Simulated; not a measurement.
# CoF3Rb, PBE +U: a self-consistent calculation at fixed positions

Program: an electronic-structure code (development build), plane waves with its own PAW datasets. The cell is a known structure type with other elements put in, at an estimated volume. It was generated, and needn't be a real material.

## Input

Lengths are in Å, energies in eV and positions fractional. Keys for the starting density, mixing and convergence are left out.

```yaml
crystal:
  lattice:
    - [4.17208977, 0.0, 0.0]
    - [0.0, 4.17208977, 0.0]
    - [0.0, 0.0, 4.17208977]
  atoms:
    - { symbol: Co, position: [0.0, 0.0, 0.0], spin: 3.0 }
    - { symbol: F, position: [0.5, 0.0, 0.0] }
    - { symbol: F, position: [0.0, 0.5, 0.0] }
    - { symbol: F, position: [0.0, 0.0, 0.5] }
    - { symbol: Rb, position: [0.5, 0.5, 0.5] }
kpoints:
  mp_grid: { grid: [4, 4, 4], shift: [0.5, 0.5, 0.5] }
magnetization:
  spin_polarized: true
scf:
  occupations: { method: fermi_dirac, width: 0.0139 }
hamiltonian:
  pseudopotentials: { kind: paw }
  xc: pbe
  hubbard:
    projectors: all-electron-ortho-atomic
    sites: [{ species: Co, l: d, u_eff: 6.64 }]
basis:
  ecutwfc: 420
```

## Result

- Free energy: -10820.3467 eV per cell, -2164.0693 eV per atom (its zero depends on the PAW datasets)
- Energy extrapolated to zero smearing: -10820.3467 eV per cell
- Valence electrons: 47
- k-points at the start of the run: 32 (the crystal's symmetry wasn't imposed)
- Spin: collinear
- Total spin moment of the cell: about 3.0 μB

Electrons near each atom are the smooth valence density's integral over a sphere (radii in Å: Co 1.39, F 0.96, Rb 1.40). The spheres may overlap, only waves up to 11 Å⁻¹ are summed, and the values aren't ionic charges. The spin moments are the program's own, from other spheres that don't overlap.

| Atom | Electrons | Spin moment, μB |
|---|---|---|
| Co 1 | 16.18 | 2.68 |
| F 2 | 6.73 | 0.04 |
| F 3 | 6.73 | 0.04 |
| F 4 | 6.73 | 0.04 |
| Rb 5 | 7.43 | 0.00 |

Eigenvalues of the Hubbard occupation matrices (spin up; spin down):

- Co 1 3d: 1.00 1.00 1.00 1.00 1.00; 0.02 0.07 0.07 1.00 1.00

Long-wave Fourier components of the smooth valence density, as its integral over the cell times exp(-iG·r), in electrons:

| h k l | d, Å | Re | Im |
|---|---|---|---|
| 0 0 1 | 4.172 | 14.5 | 0.00 |
| 0 1 0 | 4.172 | 14.5 | 0.00 |
| 1 0 0 | 4.172 | 14.5 | 0.00 |
| 0 1 1 | 2.950 | 10.9 | 0.00 |
| 0 1 -1 | 2.950 | 10.8 | 0.00 |
| 1 0 1 | 2.950 | 10.9 | 0.00 |
| 1 0 -1 | 2.950 | 10.8 | 0.00 |
| 1 1 0 | 2.950 | 10.9 | 0.00 |
| 1 -1 0 | 2.950 | 10.8 | 0.00 |
| 1 1 1 | 2.409 | -6.23 | 0.00 |
| 1 1 -1 | 2.409 | -6.27 | 0.00 |
| 1 -1 1 | 2.409 | -6.27 | 0.00 |
| 1 -1 -1 | 2.409 | -6.27 | 0.00 |
| 0 0 2 | 2.086 | 24.5 | 0.00 |

This state isn't known to be the ground state.
